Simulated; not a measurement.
# Yb4Sb4Ca4, a composed functional: a self-consistent calculation at fixed positions

Program: an electronic-structure code (development build), plane waves with its own PAW datasets. The cell is a known structure type with other elements put in, then strained and with its atoms displaced. It was generated, and needn't be a real material.

## Input

Lengths are in Å, energies in eV and positions fractional. Keys for the starting density, mixing and convergence are left out.

```yaml
crystal:
  lattice:
    - [7.982451, -0.003836, -0.177458]
    - [-0.002296, 4.695966, -0.041955]
    - [-0.193798, -0.07654, 8.574139]
  atoms:
    - { symbol: Yb, position: [0.009905, 0.248089, 0.717352] }
    - { symbol: Yb, position: [0.49479, 0.785633, 0.209758] }
    - { symbol: Yb, position: [0.508623, 0.26048, 0.792015] }
    - { symbol: Yb, position: [0.97893, 0.736723, 0.280014] }
    - { symbol: Sb, position: [0.279801, 0.251433, 0.416762] }
    - { symbol: Sb, position: [0.201684, 0.743491, 0.884646] }
    - { symbol: Sb, position: [0.748631, 0.266214, 0.111618] }
    - { symbol: Sb, position: [0.730186, 0.753919, 0.589854] }
    - { symbol: Ca, position: [0.146799, 0.231444, 0.091916] }
    - { symbol: Ca, position: [0.338485, 0.737332, 0.552786] }
    - { symbol: Ca, position: [0.66788, 0.263412, 0.452496] }
    - { symbol: Ca, position: [0.862238, 0.764003, 0.919393] }
kpoints:
  mp_grid: { grid: [3, 4, 2], shift: [0.0, 0.0, 0.5] }
magnetization:
  spin_polarized: false
scf:
  occupations: { method: fermi_dirac, width: 0.0324 }
  lower_state_search: "off"
hamiltonian:
  pseudopotentials: { kind: paw }
  xc: { exchange: rpbe, correlation: pbe }
basis:
  ecutwfc: 420
```

## Result

- Free energy: -88489.8365 eV per cell, -7374.1530 eV per atom (its zero depends on the PAW datasets)
- Energy extrapolated to zero smearing: -88489.8160 eV per cell
- Valence electrons: 196
- k-points at the start of the run: 12
- Spin: not polarised

Electrons near each atom are the smooth valence density's integral over a sphere (radii in Å: Yb 1.40, Sb 1.40, Ca 1.40). The spheres may overlap, only waves up to 11 Å⁻¹ are summed, and the values aren't ionic charges.

| Atom | Electrons |
|---|---|
| Yb 1 | 22.09 |
| Yb 2 | 22.04 |
| Yb 3 | 22.03 |
| Yb 4 | 22.07 |
| Sb 5 | 13.38 |
| Sb 6 | 13.33 |
| Sb 7 | 13.28 |
| Sb 8 | 13.37 |
| Ca 9 | 8.66 |
| Ca 10 | 8.81 |
| Ca 11 | 8.82 |
| Ca 12 | 8.74 |

Long-wave Fourier components of the smooth valence density, as its integral over the cell times exp(-iG·r), in electrons:

| h k l | d, Å | Re | Im |
|---|---|---|---|
| 0 0 1 | 8.567 | -1.78 | 0.35 |
| 1 0 0 | 7.976 | 1.62 | 2.69 |
| 1 0 -1 | 5.973 | 0.80 | -2.36 |
| 1 0 1 | 5.711 | 7.31 | 3.20 |
| 0 1 0 | 4.695 | 0.48 | -0.45 |
| 0 0 2 | 4.283 | -37.4 | -1.39 |
| 0 1 -1 | 4.149 | -34.5 | 3.59 |
| 0 1 1 | 4.087 | 38.3 | -2.57 |
| 1 -1 0 | 4.049 | -1.81 | -5.35 |
| 1 1 0 | 4.044 | -4.15 | 3.40 |
| 2 0 0 | 3.988 | 24.4 | -2.93 |
| 1 0 -2 | 3.846 | -25.9 | -2.94 |
| 1 1 -1 | 3.712 | 18.2 | -6.18 |
| 1 0 2 | 3.705 | 16.1 | 1.23 |

This state isn't known to be the ground state.
